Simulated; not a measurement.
# Rh2Si2Dy, PBE: a self-consistent calculation at fixed positions

Program: an electronic-structure code (development build), plane waves with its own PAW datasets. The cell matches entry 1541023 of the Crystallography Open Database, at 1.021 times its volume per atom.

## Input

Lengths are in Å, energies in eV and positions fractional. Keys for the starting density, mixing and convergence are left out.

```yaml
crystal:
  lattice:
    - [0.0, 4.049895, 0.0]
    - [4.049895, 0.0, 0.0]
    - [2.024948, 2.024948, -5.000443]
  atoms:
    - { symbol: Rh, position: [0.75, 0.25, 0.5] }
    - { symbol: Rh, position: [0.25, 0.75, 0.5] }
    - { symbol: Si, position: [0.375, 0.375, 0.25] }
    - { symbol: Si, position: [0.625, 0.625, 0.75] }
    - { symbol: Dy, position: [0.0, 0.0, 0.0] }
kpoints:
  mp_grid: { grid: [5, 5, 4], shift: [0.5, 0.5, 0.0] }
magnetization:
  spin_polarized: false
scf:
  occupations: { method: fermi_dirac }
  lower_state_search: "off"
hamiltonian:
  pseudopotentials: { kind: paw }
  xc: pbe
basis:
  ecutwfc: 420
```

## Result

- Free energy: -24684.5963 eV per cell, -4936.9193 eV per atom (its zero depends on the PAW datasets)
- Energy extrapolated to zero smearing: -24684.1971 eV per cell
- Valence electrons: 62
- k-points at the start of the run: 33
- Spin: not polarised

Electrons near each atom are the smooth valence density's integral over a sphere (radii in Å: Rh 1.40, Si 1.40, Dy 1.40). The spheres may overlap, only waves up to 11 Å⁻¹ are summed, and the values aren't ionic charges.

| Atom | Electrons |
|---|---|
| Rh 1 | 16.60 |
| Rh 2 | 16.60 |
| Si 3 | 3.90 |
| Si 4 | 3.90 |
| Dy 5 | 17.90 |

Long-wave Fourier components of the smooth valence density, as its integral over the cell times exp(-iG·r), in electrons:

| h k l | d, Å | Re | Im |
|---|---|---|---|
| 0 0 1 | 5.000 | -12.0 | 0.00 |
| 0 1 0 | 3.754 | 12.0 | 0.00 |
| 0 1 1 | 3.754 | 12.0 | 0.00 |
| 1 0 0 | 3.754 | 12.0 | 0.00 |
| 1 0 1 | 3.754 | 12.0 | 0.00 |
| 1 1 1 | 2.864 | -6.50 | 0.00 |
| 1 -1 0 | 2.864 | -6.50 | 0.00 |
| 0 1 2 | 2.574 | 12.1 | 0.00 |
| 1 0 2 | 2.574 | 12.1 | 0.00 |
| 0 1 -1 | 2.574 | 12.1 | 0.00 |
| 1 0 -1 | 2.574 | 12.1 | 0.00 |
| 0 0 2 | 2.500 | 27.6 | 0.00 |
| 1 1 0 | 2.485 | 28.6 | 0.00 |
| 1 1 2 | 2.485 | 28.6 | 0.00 |

This state isn't known to be the ground state.
